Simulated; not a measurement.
# Ba3BO, a composed functional: a self-consistent calculation at fixed positions

Program: an electronic-structure code (development build), plane waves with its own PAW datasets. The cell is a known structure type with other elements put in, at an estimated volume. It was generated, and needn't be a real material.

## Input

Lengths are in Å, energies in eV and positions fractional. Keys for the starting density, mixing and convergence are left out.

```yaml
crystal:
  lattice:
    - [5.127329, 0.0, 0.0]
    - [0.0, 5.127329, 0.0]
    - [0.0, 0.0, 5.127329]
  atoms:
    - { symbol: Ba, position: [0.5, 0.0, 0.0] }
    - { symbol: Ba, position: [0.0, 0.5, 0.0] }
    - { symbol: Ba, position: [0.0, 0.0, 0.5] }
    - { symbol: B, position: [0.5, 0.5, 0.5] }
    - { symbol: O, position: [0.0, 0.0, 0.0] }
kpoints:
  mp_grid: { grid: [4, 4, 4], shift: [0.0, 0.0, 0.0] }
magnetization:
  spin_polarized: false
scf:
  occupations: { method: fermi_dirac }
  lower_state_search: "off"
hamiltonian:
  pseudopotentials: { kind: paw }
  xc:
    exchange: { pbe: { weight: 1.0, kappa: 1.166, mu: 0.1383 } }
    correlation: pbesol
basis:
  ecutwfc: 420
```

## Result

- Free energy: -18358.2875 eV per cell, -3671.6575 eV per atom (its zero depends on the PAW datasets)
- Energy extrapolated to zero smearing: -18358.2138 eV per cell
- Valence electrons: 39
- k-points at the start of the run: 10
- Spin: not polarised

Electrons near each atom are the smooth valence density's integral over a sphere (radii in Å: Ba 1.40, B 1.15, O 0.95). The spheres may overlap, only waves up to 11 Å⁻¹ are summed, and the values aren't ionic charges.

| Atom | Electrons |
|---|---|
| Ba 1 | 7.47 |
| Ba 2 | 7.47 |
| Ba 3 | 7.47 |
| B 4 | 2.09 |
| O 5 | 5.69 |

Long-wave Fourier components of the smooth valence density, as its integral over the cell times exp(-iG·r), in electrons:

| h k l | d, Å | Re | Im |
|---|---|---|---|
| 0 0 1 | 5.127 | 9.67 | 0.00 |
| 0 1 0 | 5.127 | 9.67 | 0.00 |
| 1 0 0 | 5.127 | 9.67 | 0.00 |
| 0 1 1 | 3.626 | 2.23 | 0.00 |
| 0 1 -1 | 3.626 | 2.23 | 0.00 |
| 1 0 1 | 3.626 | 2.23 | 0.00 |
| 1 0 -1 | 3.626 | 2.23 | 0.00 |
| 1 1 0 | 3.626 | 2.23 | 0.00 |
| 1 -1 0 | 3.626 | 2.23 | 0.00 |
| 1 1 1 | 2.960 | -6.63 | 0.00 |
| 1 1 -1 | 2.960 | -6.63 | 0.00 |
| 1 -1 1 | 2.960 | -6.63 | 0.00 |
| 1 -1 -1 | 2.960 | -6.63 | 0.00 |
| 0 0 2 | 2.564 | 12.2 | 0.00 |

This state isn't known to be the ground state.
